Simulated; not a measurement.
# InAu2Pr, a composed functional: a self-consistent calculation at fixed positions

Program: an electronic-structure code (development build), plane waves with its own PAW datasets. The cell matches entry 1510426 of the Crystallography Open Database, at 1.028 times its volume per atom.

## Input

Lengths are in Å, energies in eV and positions fractional. Keys for the starting density, mixing and convergence are left out.

```yaml
crystal:
  lattice:
    - [0.0, 3.56063971, 3.56063971]
    - [3.56063971, 0.0, 3.56063971]
    - [3.56063971, 3.56063971, 0.0]
  atoms:
    - { symbol: In, position: [0.0, 0.0, 0.0] }
    - { symbol: Au, position: [0.25, 0.25, 0.25] }
    - { symbol: Au, position: [0.75, 0.75, 0.75] }
    - { symbol: Pr, position: [0.5, 0.5, 0.5] }
kpoints:
  mp_grid: { grid: [5, 5, 5], shift: [0.0, 0.0, 0.0] }
magnetization:
  spin_polarized: false
scf:
  occupations: { method: fermi_dirac, width: 0.0243 }
  lower_state_search: "off"
hamiltonian:
  pseudopotentials: { kind: paw }
  xc: { exchange: { rpw86: 0.61, pbe: 0.39 }, correlation: pbesol }
basis:
  ecutwfc: 420
```

## Result

- Free energy: -39047.5768 eV per cell, -9761.8942 eV per atom (its zero depends on the PAW datasets)
- Energy extrapolated to zero smearing: -39047.5642 eV per cell
- Valence electrons: 64
- k-points at the start of the run: 10
- Spin: not polarised

Electrons near each atom are the smooth valence density's integral over a sphere (radii in Å: In 1.40, Au 1.40, Pr 1.40). The spheres may overlap, only waves up to 11 Å⁻¹ are summed, and the values aren't ionic charges.

| Atom | Electrons |
|---|---|
| In 1 | 11.45 |
| Au 2 | 17.87 |
| Au 3 | 17.87 |
| Pr 4 | 10.44 |

Long-wave Fourier components of the smooth valence density, as the integral over the cell of the density times exp(-iG·r), in electrons:

| h k l | d, Å | Re | Im |
|---|---|---|---|
| 0 1 0 | 4.112 | 1.50 | 0.00 |
| 1 0 0 | 4.112 | 1.50 | 0.00 |
| 0 0 1 | 4.112 | 1.50 | 0.00 |
| 1 1 1 | 4.112 | 1.50 | 0.00 |
| 0 1 1 | 3.561 | -11.2 | 0.00 |
| 1 0 1 | 3.561 | -11.2 | 0.00 |
| 1 1 0 | 3.561 | -11.2 | 0.00 |
| 0 1 -1 | 2.518 | 30.0 | 0.00 |
| 1 0 -1 | 2.518 | 30.0 | 0.00 |
| 1 2 1 | 2.518 | 30.0 | 0.00 |
| 1 -1 0 | 2.518 | 30.0 | 0.00 |
| 2 1 1 | 2.518 | 30.0 | 0.00 |
| 1 1 2 | 2.518 | 30.0 | 0.00 |
| 1 -1 1 | 2.147 | 2.28 | 0.00 |

This state isn't known to be the ground state. Spin polarisation was switched off, and a magnetic state may lie much lower.
